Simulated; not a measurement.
# BiPd, PBE: a self-consistent calculation at fixed positions

Program: an electronic-structure code (development build), plane waves with its own PAW datasets. The cell is a known structure type with other elements put in, at an estimated volume. It was generated, and needn't be a real material.

## Input

Lengths are in Å, energies in eV and positions fractional. Keys for the starting density, mixing and convergence are left out.

```yaml
crystal:
  lattice:
    - [3.649289, 0.0, 0.0]
    - [0.0, 3.649289, 0.0]
    - [0.0, 0.0, 3.649289]
  atoms:
    - { symbol: Bi, position: [0.0, 0.0, 0.0] }
    - { symbol: Pd, position: [0.5, 0.5, 0.5] }
kpoints:
  mp_grid: { grid: [5, 5, 5], shift: [0.5, 0.5, 0.5] }
magnetization:
  spin_polarized: false
scf:
  occupations: { method: fermi_dirac }
  lower_state_search: "off"
hamiltonian:
  pseudopotentials: { kind: paw }
  xc: pbe
basis:
  ecutwfc: 420
```

## Result

- Free energy: -19369.7907 eV per cell, -9684.8954 eV per atom (its zero depends on the PAW datasets)
- Energy extrapolated to zero smearing: -19369.7766 eV per cell
- Valence electrons: 33
- k-points at the start of the run: 10
- Spin: not polarised

Electrons near each atom are the smooth valence density's integral over a sphere (radii in Å: Bi 1.40, Pd 1.40). The spheres may overlap, only waves up to 11 Å⁻¹ are summed, and the values aren't ionic charges.

| Atom | Electrons |
|---|---|
| Bi 1 | 12.66 |
| Pd 2 | 17.06 |

Long-wave Fourier components of the smooth valence density, as the integral over the cell of the density times exp(-iG·r), in electrons:

| h k l | d, Å | Re | Im |
|---|---|---|---|
| 0 0 1 | 3.649 | -3.90 | 0.00 |
| 0 1 0 | 3.649 | -3.90 | 0.00 |
| 1 0 0 | 3.649 | -3.90 | 0.00 |
| 0 1 1 | 2.580 | 16.7 | 0.00 |
| 0 1 -1 | 2.580 | 16.7 | 0.00 |
| 1 0 1 | 2.580 | 16.7 | 0.00 |
| 1 0 -1 | 2.580 | 16.7 | 0.00 |
| 1 1 0 | 2.580 | 16.7 | 0.00 |
| 1 -1 0 | 2.580 | 16.7 | 0.00 |
| 1 1 1 | 2.107 | -3.16 | 0.00 |
| 1 1 -1 | 2.107 | -3.16 | 0.00 |
| 1 -1 1 | 2.107 | -3.16 | 0.00 |
| 1 -1 -1 | 2.107 | -3.16 | 0.00 |
| 0 0 2 | 1.825 | 10.1 | 0.00 |

This state isn't known to be the ground state.
